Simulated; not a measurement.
# Se7Cu4Ce4, a composed functional: a self-consistent calculation at fixed positions

Program: an electronic-structure code (development build), plane waves with its own PAW datasets. The cell is a crystal's, with a point defect. It was generated, and needn't be a real material.

## Input

Lengths are in Å, energies in eV and positions fractional. Keys for the starting density, mixing and convergence are left out.

```yaml
crystal:
  lattice:
    - [6.796069, -0.081111, -0.035591]
    - [-0.090323, 7.72671, -0.111075]
    - [-0.963731, -0.093742, 7.252834]
  atoms:
    - { symbol: Se, position: [0.584918, 0.276945, 0.994173] }
    - { symbol: Se, position: [0.402854, 0.768018, 0.531096] }
    - { symbol: Se, position: [0.39667, 0.722288, 0.011444] }
    - { symbol: Se, position: [0.107111, 0.391361, 0.303107] }
    - { symbol: Se, position: [0.909043, 0.860887, 0.198425] }
    - { symbol: Se, position: [0.914413, 0.627651, 0.703311] }
    - { symbol: Se, position: [0.07633, 0.145798, 0.795342] }
    - { symbol: Cu, position: [0.098451, 0.625157, 0.023137] }
    - { symbol: Cu, position: [0.944581, 0.15925, 0.428251] }
    - { symbol: Cu, position: [0.922163, 0.319103, 0.965314] }
    - { symbol: Cu, position: [0.042628, 0.847375, 0.580145] }
    - { symbol: Ce, position: [0.291075, 0.039987, 0.196519] }
    - { symbol: Ce, position: [0.671557, 0.568975, 0.28481] }
    - { symbol: Ce, position: [0.697152, 0.953793, 0.792867] }
    - { symbol: Ce, position: [0.280822, 0.479027, 0.701573] }
kpoints:
  mp_grid: { grid: [3, 3, 3], shift: [0.5, 0.0, 0.0] }
magnetization:
  spin_polarized: false
scf:
  occupations: { method: fermi_dirac }
  lower_state_search: standard
hamiltonian:
  pseudopotentials: { kind: paw }
  xc: { exchange: r2scan, correlation: pbesol }
basis:
  ecutwfc: 500
```

## Result

- Free energy: -91348.5819 eV per cell, -6089.9055 eV per atom (its zero depends on the PAW datasets)
- Energy extrapolated to zero smearing: -91348.0596 eV per cell
- Valence electrons: 236
- k-points at the start of the run: 14
- Spin: not polarised

Electrons near each atom are the smooth valence density's integral over a sphere (radii in Å: Se 1.40, Cu 1.40, Ce 1.40). The spheres may overlap, only waves up to 11 Å⁻¹ are summed, and the values aren't ionic charges.

| Atom | Electrons |
|---|---|
| Se 1 | 15.18 |
| Se 2 | 15.25 |
| Se 3 | 15.43 |
| Se 4 | 15.15 |
| Se 5 | 15.13 |
| Se 6 | 15.38 |
| Se 7 | 15.28 |
| Cu 8 | 18.74 |
| Cu 9 | 18.32 |
| Cu 10 | 18.73 |
| Cu 11 | 18.61 |
| Ce 12 | 9.23 |
| Ce 13 | 9.25 |
| Ce 14 | 9.24 |
| Ce 15 | 9.32 |

Long-wave Fourier components of the smooth valence density, as the integral over the cell of the density times exp(-iG·r), in electrons:

| h k l | d, Å | Re | Im |
|---|---|---|---|
| 0 1 0 | 7.723 | -6.69 | 15.0 |
| 0 0 1 | 7.245 | 19.1 | 4.87 |
| 1 0 0 | 6.730 | 65.7 | -12.0 |
| 0 1 -1 | 5.362 | -15.9 | -17.9 |
| 1 0 -1 | 5.308 | -12.6 | 0.87 |
| 0 1 1 | 5.209 | -28.1 | -14.9 |
| 1 -1 0 | 5.144 | -13.2 | 22.6 |
| 1 1 0 | 5.007 | 20.0 | -7.47 |
| 1 0 1 | 4.624 | -11.5 | 8.42 |
| 1 -1 -1 | 4.375 | -34.3 | -0.81 |
| 1 1 -1 | 4.374 | 0.28 | 8.72 |
| 1 -1 1 | 4.034 | -28.1 | -10.6 |
| 1 1 1 | 3.904 | -10.6 | 12.3 |
| 0 2 0 | 3.861 | -40.7 | -3.48 |

This state isn't known to be the ground state. Spin polarisation was switched off, and a magnetic state may lie much lower.
